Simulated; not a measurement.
# Ni4Cl8, r2SCAN: a self-consistent calculation at fixed positions

Program: an electronic-structure code (development build), plane waves with its own PAW datasets. The cell is strained, with displaced atoms. It was generated, and needn't be a real material.

## Input

Lengths are in Å, energies in eV and positions fractional. Keys for the starting density, mixing and convergence are left out.

```yaml
crystal:
  lattice:
    - [7.052106, 0.063252, -0.11017]
    - [-3.471275, 6.216903, 0.088091]
    - [-0.108098, -2.051761, 5.81734]
  atoms:
    - { symbol: Ni, position: [0.012977, 0.003608, 0.000102] }
    - { symbol: Ni, position: [0.017155, 0.537775, 0.002284] }
    - { symbol: Ni, position: [0.498029, 0.994735, 0.011589] }
    - { symbol: Ni, position: [0.508849, 0.488054, 0.99133] }
    - { symbol: Cl, position: [0.130376, 0.232506, 0.747247] }
    - { symbol: Cl, position: [0.134225, 0.736252, 0.75647] }
    - { symbol: Cl, position: [0.620131, 0.216233, 0.725459] }
    - { symbol: Cl, position: [0.634944, 0.731401, 0.730851] }
    - { symbol: Cl, position: [0.369715, 0.229908, 0.238296] }
    - { symbol: Cl, position: [0.410182, 0.770587, 0.249885] }
    - { symbol: Cl, position: [0.893885, 0.243837, 0.24299] }
    - { symbol: Cl, position: [0.882441, 0.750663, 0.27039] }
kpoints:
  mp_grid: { grid: [3, 3, 3], shift: [0.0, 0.0, 0.0] }
magnetization:
  spin_polarized: false
scf:
  occupations: { method: fermi_dirac }
  lower_state_search: "off"
hamiltonian:
  pseudopotentials: { kind: paw }
  xc: r2scan
basis:
  ecutwfc: 500
```

## Result

- Free energy: -32054.7297 eV per cell, -2671.2275 eV per atom (its zero depends on the PAW datasets)
- Energy extrapolated to zero smearing: -32054.3038 eV per cell
- Valence electrons: 128
- k-points at the start of the run: 14
- Spin: not polarised

Electrons near each atom are the smooth valence density's integral over a sphere (radii in Å: Ni 1.38, Cl 1.28). The spheres may overlap, only waves up to 11 Å⁻¹ are summed, and the values aren't ionic charges.

| Atom | Electrons |
|---|---|
| Ni 1 | 17.12 |
| Ni 2 | 17.07 |
| Ni 3 | 17.13 |
| Ni 4 | 16.98 |
| Cl 5 | 6.15 |
| Cl 6 | 6.20 |
| Cl 7 | 6.11 |
| Cl 8 | 6.12 |
| Cl 9 | 6.18 |
| Cl 10 | 6.16 |
| Cl 11 | 6.14 |
| Cl 12 | 6.14 |

Long-wave Fourier components of the smooth valence density, as its integral over the cell times exp(-iG·r), in electrons:

| h k l | d, Å | Re | Im |
|---|---|---|---|
| 1 0 0 | 6.070 | -0.39 | -2.46 |
| 1 -1 0 | 6.035 | 0.49 | -4.45 |
| 0 1 0 | 5.904 | 2.93 | 2.86 |
| 0 0 1 | 5.826 | 63.9 | -0.54 |
| 0 1 -1 | 5.056 | 0.32 | 4.71 |
| 1 0 -1 | 4.684 | 0.15 | -3.90 |
| 1 -1 1 | 4.521 | 0.03 | -2.50 |
| 1 -1 -1 | 3.925 | -0.84 | -5.94 |
| 1 0 1 | 3.845 | 0.65 | -3.78 |
| 0 1 1 | 3.599 | 0.46 | -0.62 |
| 2 -1 0 | 3.524 | 0.13 | 0.43 |
| 1 1 -1 | 3.458 | 2.91 | -0.54 |
| 1 1 0 | 3.446 | -1.41 | 1.87 |
| 1 -2 0 | 3.427 | -1.56 | 8.05 |

This state isn't known to be the ground state.
